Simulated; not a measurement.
# Cl6Ho2, r2SCAN: a self-consistent calculation at fixed positions

Program: an electronic-structure code (development build), plane waves with its own PAW datasets. The cell is a known structure type with other elements put in, then strained and with its atoms displaced. It was generated, and needn't be a real material.

## Input

Lengths are in Å, energies in eV and positions fractional. Keys for the starting density, mixing and convergence are left out.

```yaml
crystal:
  lattice:
    - [3.843949, -0.004748, 0.025625]
    - [1.929325, -6.015639, 0.045528]
    - [-0.057125, 0.047111, -8.766758]
  atoms:
    - { symbol: Cl, position: [0.629642, 0.818893, 0.75749] }
    - { symbol: Cl, position: [0.415483, 0.167585, 0.248391] }
    - { symbol: Cl, position: [0.135509, 0.706284, 0.429645] }
    - { symbol: Cl, position: [0.867472, 0.301177, 0.911534] }
    - { symbol: Cl, position: [0.83832, 0.269544, 0.551587] }
    - { symbol: Cl, position: [0.151085, 0.696903, 0.055811] }
    - { symbol: Ho, position: [0.237167, 0.522036, 0.762019] }
    - { symbol: Ho, position: [0.726991, 0.512117, 0.260001] }
kpoints:
  mp_grid: { grid: [5, 3, 2], shift: [0.5, 0.0, 0.0] }
magnetization:
  spin_polarized: true
scf:
  occupations: { method: fermi_dirac }
hamiltonian:
  pseudopotentials: { kind: paw }
  xc: r2scan
basis:
  ecutwfc: 500
```

## Result

- Free energy: -29185.0270 eV per cell, -3648.1284 eV per atom (its zero depends on the PAW datasets)
- Energy extrapolated to zero smearing: -29185.0251 eV per cell
- Valence electrons: 84
- k-points at the start of the run: 16
- Spin: collinear
- Total spin moment of the cell: about 8.0 μB

Electrons near each atom are the smooth valence density's integral over a sphere (radii in Å: Cl 1.28, Ho 1.40). The spheres may overlap, only waves up to 11 Å⁻¹ are summed, and the values aren't ionic charges. The spin moments are the program's own, from other spheres that don't overlap.

| Atom | Electrons | Spin moment, μB |
|---|---|---|
| Cl 1 | 6.29 | 0.01 |
| Cl 2 | 6.21 | 0.01 |
| Cl 3 | 6.27 | 0.00 |
| Cl 4 | 6.27 | 0.01 |
| Cl 5 | 6.21 | 0.01 |
| Cl 6 | 6.26 | 0.00 |
| Ho 7 | 18.64 | 3.94 |
| Ho 8 | 18.54 | 3.95 |

Long-wave Fourier components of the smooth valence density, as the integral over the cell of the density times exp(-iG·r), in electrons:

| h k l | d, Å | Re | Im |
|---|---|---|---|
| 0 0 1 | 8.766 | 0.19 | 0.47 |
| 0 1 0 | 6.013 | -36.5 | 3.75 |
| 0 1 -1 | 4.984 | 1.13 | 1.41 |
| 0 1 1 | 4.934 | -3.61 | 0.95 |
| 0 0 2 | 4.383 | -28.9 | 7.03 |
| 1 1 0 | 3.664 | 4.41 | 1.52 |
| 1 0 0 | 3.659 | 3.00 | 0.99 |
| 0 1 -2 | 3.560 | 22.8 | 2.11 |
| 0 1 2 | 3.524 | 21.9 | -7.67 |
| 1 1 -1 | 3.400 | 18.4 | 1.62 |
| 1 0 -1 | 3.388 | -17.9 | -7.10 |
| 1 0 1 | 3.365 | 18.1 | 1.18 |
| 1 1 1 | 3.361 | -21.0 | 1.19 |
| 0 2 0 | 3.006 | 10.1 | -7.16 |

This state isn't known to be the ground state. An open f shell has many self-consistent states, and a run often ends in a higher one.
